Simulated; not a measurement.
# Pd, B3LYP: a self-consistent calculation at fixed positions

Program: an electronic-structure code (development build), plane waves with its own PAW datasets. The system is an isolated atom, molecule or cluster in a periodic box.

## Input

Lengths are in Å, energies in eV and positions fractional. Keys for the starting density, mixing and convergence are left out.

```yaml
crystal:
  lattice:
    - [7.904915, 0.0, 0.0]
    - [0.0, 7.904915, 0.0]
    - [0.0, 0.0, 7.904915]
  atoms:
    - { symbol: Pd, position: [0.5, 0.5, 0.5], spin: 2.0 }
kpoints:
  mp_grid: { grid: [1, 1, 1], shift: [0, 0, 0] }
magnetization:
  spin_polarized: true
scf:
  occupations: { method: fermi_dirac }
hamiltonian:
  pseudopotentials: { kind: paw }
  xc: b3lyp
basis:
  ecutwfc: 420
```

## Result

- Free energy: -6982.6741 eV per cell, -6982.6741 eV per atom (its zero depends on the PAW datasets)
- Valence electrons: 18
- k-points at the start of the run: 1
- Spin: collinear, with every site's spin moment under 0.01 μB

Electrons near each atom are the smooth valence density's integral over a sphere (radii in Å: Pd 1.40). The spheres may overlap, only waves up to 11 Å⁻¹ are summed, and the values aren't ionic charges.

| Atom | Electrons |
|---|---|
| Pd 1 | 17.02 |

Long-wave Fourier components of the smooth valence density, as its integral over the cell times exp(-iG·r), in electrons:

| h k l | d, Å | Re | Im |
|---|---|---|---|
| 0 0 1 | 7.905 | -16.8 | 0.00 |
| 0 1 0 | 7.905 | -16.8 | 0.00 |
| 1 0 0 | 7.905 | -16.8 | 0.00 |
| 0 1 1 | 5.590 | 15.8 | 0.00 |
| 0 1 -1 | 5.590 | 15.8 | 0.00 |
| 1 0 1 | 5.590 | 15.8 | 0.00 |
| 1 0 -1 | 5.590 | 15.8 | 0.00 |
| 1 1 0 | 5.590 | 15.8 | 0.00 |
| 1 -1 0 | 5.590 | 15.8 | 0.00 |
| 1 1 1 | 4.564 | -14.9 | 0.00 |
| 1 1 -1 | 4.564 | -14.9 | 0.00 |
| 1 -1 1 | 4.564 | -14.9 | 0.00 |
| 1 -1 -1 | 4.564 | -14.9 | 0.00 |
| 0 0 2 | 3.953 | 14.0 | 0.00 |

This state isn't known to be the ground state.
